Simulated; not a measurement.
# Gd4Rb2Cu2S7Cl, a composed functional: a self-consistent calculation at fixed positions

Program: an electronic-structure code (development build), plane waves with its own PAW datasets. The cell is a crystal's, with a point defect. It was generated, and needn't be a real material.

## Input

Lengths are in Å, energies in eV and positions fractional. Keys for the starting density, mixing and convergence are left out.

```yaml
crystal:
  lattice:
    - [4.009086, 0.090852, 0.017305]
    - [1.848967, -6.749814, -0.009298]
    - [-0.059721, -0.036177, -13.688322]
  atoms:
    - { symbol: Gd, position: [0.412512, 0.248372, 0.930961] }
    - { symbol: Gd, position: [0.652476, 0.748407, 0.450395] }
    - { symbol: Gd, position: [0.598464, 0.756939, 0.073798] }
    - { symbol: Gd, position: [0.345064, 0.282264, 0.578132] }
    - { symbol: Rb, position: [0.026382, 0.774985, 0.750381] }
    - { symbol: Rb, position: [0.916102, 0.213476, 0.262] }
    - { symbol: Cu, position: [0.824194, 0.321551, 0.752842] }
    - { symbol: Cu, position: [0.201087, 0.682035, 0.262809] }
    - { symbol: S, position: [0.395427, 0.169942, 0.734486] }
    - { symbol: S, position: [0.551706, 0.854274, 0.244792] }
    - { symbol: S, position: [0.343909, 0.457748, 0.392109] }
    - { symbol: S, position: [0.707428, 0.498924, 0.899226] }
    - { symbol: S, position: [0.660189, 0.572798, 0.604787] }
    - { symbol: S, position: [0.22056, 0.458587, 0.111838] }
    - { symbol: Cl, position: [0.122649, 0.987406, 0.985653] }
    - { symbol: S, position: [0.043126, 0.001441, 0.486039] }
kpoints:
  mp_grid: { grid: [5, 3, 2], shift: [0.0, 0.5, 0.0] }
magnetization:
  spin_polarized: false
scf:
  occupations: { method: fermi_dirac }
  lower_state_search: "off"
hamiltonian:
  pseudopotentials: { kind: paw }
  xc: { exchange: { slater: 0.69, b88: 0.31 }, correlation: pbe }
total_charge: 2
basis:
  ecutwfc: 420
```

## Result

- Free energy: -63202.0735 eV per cell, -3950.1296 eV per atom (its zero depends on the PAW datasets)
- Energy extrapolated to zero smearing: -63200.4605 eV per cell
- Valence electrons: 175
- k-points at the start of the run: 16
- Spin: not polarised

Electrons near each atom are the smooth valence density's integral over a sphere (radii in Å: Gd 1.40, Rb 1.40, Cu 1.40, S 1.32, Cl 1.28). The spheres may overlap, only waves up to 11 Å⁻¹ are summed, and the values aren't ionic charges.

| Atom | Electrons |
|---|---|
| Gd 1 | 15.95 |
| Gd 2 | 15.87 |
| Gd 3 | 15.90 |
| Gd 4 | 15.97 |
| Rb 5 | 7.45 |
| Rb 6 | 7.47 |
| Cu 7 | 18.67 |
| Cu 8 | 18.66 |
| S 9 | 5.57 |
| S 10 | 5.49 |
| S 11 | 5.19 |
| S 12 | 5.34 |
| S 13 | 5.32 |
| S 14 | 5.14 |
| Cl 15 | 6.28 |
| S 16 | 5.21 |

Long-wave Fourier components of the smooth valence density, as its integral over the cell times exp(-iG·r), in electrons:

| h k l | d, Å | Re | Im |
|---|---|---|---|
| 0 0 1 | 13.688 | -1.82 | 2.11 |
| 0 0 2 | 6.844 | -3.54 | 0.68 |
| 0 1 0 | 6.790 | -17.8 | 0.11 |
| 0 1 1 | 6.095 | 52.1 | -5.93 |
| 0 1 -1 | 6.071 | -43.8 | -0.64 |
| 0 1 2 | 4.832 | 14.0 | 5.30 |
| 0 1 -2 | 4.808 | 8.63 | 2.20 |
| 0 0 3 | 4.563 | 2.66 | 2.67 |
| 1 0 0 | 3.890 | -17.1 | -3.94 |
| 0 1 3 | 3.796 | 20.1 | -5.94 |
| 1 1 0 | 3.796 | -4.39 | -3.41 |
| 0 1 -3 | 3.778 | -18.5 | -3.06 |
| 1 0 -1 | 3.752 | 12.6 | -2.35 |
| 1 0 1 | 3.733 | -19.8 | 0.88 |

This state isn't known to be the ground state.
